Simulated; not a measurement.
# AgAlS2, a composed functional: a self-consistent calculation at fixed positions

Program: an electronic-structure code (development build), plane waves with its own PAW datasets. The cell matches entry 7209296 of the Crystallography Open Database, at 0.995 times its volume per atom.

## Input

Lengths are in Å, energies in eV and positions fractional. Keys for the starting density, mixing and convergence are left out.

```yaml
crystal:
  lattice:
    - [3.49419, 0.0, 0.0]
    - [-1.747095, 3.026059, 0.0]
    - [0.0, 0.0, 6.828646]
  atoms:
    - { symbol: Ag, position: [0.3333, 0.6667, 0.545] }
    - { symbol: Al, position: [0.0, 0.0, 0.0] }
    - { symbol: S, position: [0.3333, 0.6667, 0.186] }
    - { symbol: S, position: [0.6667, 0.3333, 0.814] }
kpoints:
  mp_grid: { grid: [6, 6, 3], shift: [0.0, 0.0, 0.0] }
magnetization:
  spin_polarized: false
scf:
  occupations: { method: fermi_dirac, width: 0.0115 }
  lower_state_search: "off"
hamiltonian:
  pseudopotentials: { kind: paw }
  xc: { exchange: r2scan, correlation: pbe }
basis:
  ecutwfc: 500
```

## Result

- Free energy: -9959.3408 eV per cell, -2489.8352 eV per atom (its zero depends on the PAW datasets)
- Energy extrapolated to zero smearing: -9959.3408 eV per cell
- Valence electrons: 34
- k-points at the start of the run: 34
- Spin: not polarised

Electrons near each atom are the smooth valence density's integral over a sphere (radii in Å: Ag 1.40, Al 1.40, S 1.32). The spheres may overlap, only waves up to 11 Å⁻¹ are summed, and the values aren't ionic charges.

| Atom | Electrons |
|---|---|
| Ag 1 | 17.96 |
| Al 2 | 2.42 |
| S 3 | 5.57 |
| S 4 | 5.59 |

Long-wave Fourier components of the smooth valence density, as the integral over the cell of the density times exp(-iG·r), in electrons:

| h k l | d, Å | Re | Im |
|---|---|---|---|
| 0 0 1 | 6.829 | -10.5 | 4.79 |
| 0 0 2 | 3.414 | 7.86 | -7.39 |
| 0 1 0 | 3.026 | -8.61 | 11.0 |
| 1 0 0 | 3.026 | -8.61 | -11.0 |
| 1 -1 0 | 3.026 | -8.62 | 11.0 |
| 0 1 1 | 2.767 | 5.88 | -11.6 |
| 0 1 -1 | 2.767 | 4.31 | -8.24 |
| 1 0 1 | 2.767 | 4.31 | 8.24 |
| 1 0 -1 | 2.767 | 5.88 | 11.6 |
| 1 -1 1 | 2.767 | 5.88 | -11.6 |
| 1 -1 -1 | 2.767 | 4.32 | -8.23 |
| 0 0 3 | 2.276 | -9.19 | 7.40 |
| 0 1 2 | 2.265 | 3.00 | 9.87 |
| 0 1 -2 | 2.265 | -9.62 | 4.59 |

This state isn't known to be the ground state.
